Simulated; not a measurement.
# OsRh3B2, a composed functional: a self-consistent calculation at fixed positions

Program: an electronic-structure code (development build), plane waves with its own PAW datasets. The cell is a known structure type with other elements put in, then strained and with its atoms displaced. It was generated, and needn't be a real material.

## Input

Lengths are in Å, energies in eV and positions fractional. Keys for the starting density, mixing and convergence are left out.

```yaml
crystal:
  lattice:
    - [4.945161, -0.004327, 0.001156]
    - [-2.476328, 4.284491, 0.008491]
    - [0.000662, 0.006, 2.835038]
  atoms:
    - { symbol: Os, position: [0.011258, 0.0131, 0.012509] }
    - { symbol: Rh, position: [0.502618, 0.999236, 0.478536] }
    - { symbol: Rh, position: [0.494425, 0.494337, 0.515952] }
    - { symbol: Rh, position: [0.000889, 0.50671, 0.491847] }
    - { symbol: B, position: [0.319563, 0.658012, 0.994664] }
    - { symbol: B, position: [0.666004, 0.340957, 0.010839] }
kpoints:
  mp_grid: { grid: [4, 4, 6], shift: [0.5, 0.0, 0.5] }
magnetization:
  spin_polarized: false
scf:
  occupations: { method: fermi_dirac, width: 0.0216 }
  lower_state_search: "off"
hamiltonian:
  pseudopotentials: { kind: paw }
  xc:
    exchange: { pbe: { weight: 1.0, kappa: 1.117, mu: 0.2257 } }
    correlation: lda
basis:
  ecutwfc: 420
```

## Result

- Free energy: -31190.7755 eV per cell, -5198.4626 eV per atom (its zero depends on the PAW datasets)
- Energy extrapolated to zero smearing: -31190.7688 eV per cell
- Valence electrons: 73
- k-points at the start of the run: 48
- Spin: not polarised

Electrons near each atom are the smooth valence density's integral over a sphere (radii in Å: Os 1.40, Rh 1.40, B 1.15). The spheres may overlap, only waves up to 11 Å⁻¹ are summed, and the values aren't ionic charges.

| Atom | Electrons |
|---|---|
| Os 1 | 14.79 |
| Rh 2 | 17.47 |
| Rh 3 | 17.55 |
| Rh 4 | 17.59 |
| B 5 | 3.94 |
| B 6 | 3.93 |

Long-wave Fourier components of the smooth valence density, as its integral over the cell times exp(-iG·r), in electrons:

| h k l | d, Å | Re | Im |
|---|---|---|---|
| 1 -1 0 | 4.286 | -3.43 | -0.16 |
| 0 1 0 | 4.282 | -3.67 | -0.84 |
| 1 0 0 | 4.279 | -3.35 | -1.26 |
| 0 0 1 | 2.835 | -19.5 | -1.61 |
| 1 -2 0 | 2.474 | 0.25 | 2.03 |
| 2 -1 0 | 2.473 | 0.27 | -1.15 |
| 1 1 0 | 2.471 | 0.18 | 0.16 |
| 0 1 1 | 2.369 | 14.1 | -2.74 |
| 1 -1 -1 | 2.366 | 14.3 | -1.76 |
| 1 0 1 | 2.366 | 14.3 | -0.97 |
| 1 -1 1 | 2.363 | 14.1 | 2.11 |
| 1 0 -1 | 2.361 | 14.1 | 0.34 |
| 0 1 -1 | 2.359 | 14.2 | 1.43 |
| 2 -2 0 | 2.143 | 27.4 | 0.27 |

This state isn't known to be the ground state.
